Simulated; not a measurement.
# Cd2C4F4, r2SCAN: a self-consistent calculation at fixed positions

Program: an electronic-structure code (development build), plane waves with its own PAW datasets. The cell is disordered. It was generated, and needn't be a real material.

## Input

Lengths are in Å, energies in eV and positions fractional. Keys for the starting density, mixing and convergence are left out.

```yaml
crystal:
  lattice:
    - [7.727383, 2.31588, 1.571187]
    - [0.565371, 6.038542, -0.771323]
    - [0.944068, -0.62625, 7.118455]
  atoms:
    - { symbol: Cd, position: [0.434404, 0.168927, 0.045254] }
    - { symbol: C, position: [0.722827, 0.459153, 0.850784] }
    - { symbol: C, position: [0.52034, 0.449046, 0.571281] }
    - { symbol: C, position: [0.183405, 0.085638, 0.492013] }
    - { symbol: C, position: [0.141136, 0.499356, 0.821074] }
    - { symbol: Cd, position: [0.906506, 0.745978, 0.512817] }
    - { symbol: F, position: [0.23239, 0.777759, 0.121669] }
    - { symbol: F, position: [0.180988, 0.934164, 0.826463] }
    - { symbol: F, position: [0.582761, 0.70762, 0.298988] }
    - { symbol: F, position: [0.922418, 0.352208, 0.099282] }
kpoints:
  mp_grid: { grid: [3, 4, 3], shift: [0.0, 0.5, 0.5] }
magnetization:
  spin_polarized: false
scf:
  occupations: { method: fermi_dirac }
  lower_state_search: "off"
hamiltonian:
  pseudopotentials: { kind: paw }
  xc: r2scan
basis:
  ecutwfc: 500
```

## Result

- Free energy: -20740.0902 eV per cell, -2074.0090 eV per atom (its zero depends on the PAW datasets)
- Energy extrapolated to zero smearing: -20739.9016 eV per cell
- Valence electrons: 84
- k-points at the start of the run: 18
- Spin: not polarised

Electrons near each atom are the smooth valence density's integral over a sphere (radii in Å: Cd 1.40, C 1.06, F 0.96). The spheres may overlap, only waves up to 11 Å⁻¹ are summed, and the values aren't ionic charges.

| Atom | Electrons |
|---|---|
| Cd 1 | 18.30 |
| C 2 | 2.73 |
| C 3 | 2.72 |
| C 4 | 2.71 |
| C 5 | 2.70 |
| Cd 6 | 18.31 |
| F 7 | 6.50 |
| F 8 | 6.46 |
| F 9 | 6.49 |
| F 10 | 6.47 |

Long-wave Fourier components of the smooth valence density, as its integral over the cell times exp(-iG·r), in electrons:

| h k l | d, Å | Re | Im |
|---|---|---|---|
| 1 0 0 | 7.129 | 1.81 | -5.60 |
| 0 0 1 | 6.519 | 7.97 | -5.67 |
| 1 0 1 | 6.129 | -17.1 | -9.39 |
| 1 1 0 | 5.616 | -12.6 | 3.60 |
| 0 1 0 | 5.427 | 2.91 | 9.15 |
| 0 1 -1 | 5.072 | 5.54 | -28.8 |
| 1 1 -1 | 4.335 | 6.03 | -12.7 |
| 1 1 1 | 4.179 | -3.40 | -2.30 |
| 1 0 -1 | 4.089 | -19.5 | -26.3 |
| 1 -1 1 | 3.956 | -17.4 | 0.55 |
| 2 1 0 | 3.812 | 3.17 | -8.47 |
| 2 0 1 | 3.805 | 3.93 | -7.78 |
| 1 -1 0 | 3.638 | 2.21 | -31.4 |
| 0 1 1 | 3.625 | 6.53 | -25.6 |

This state isn't known to be the ground state.
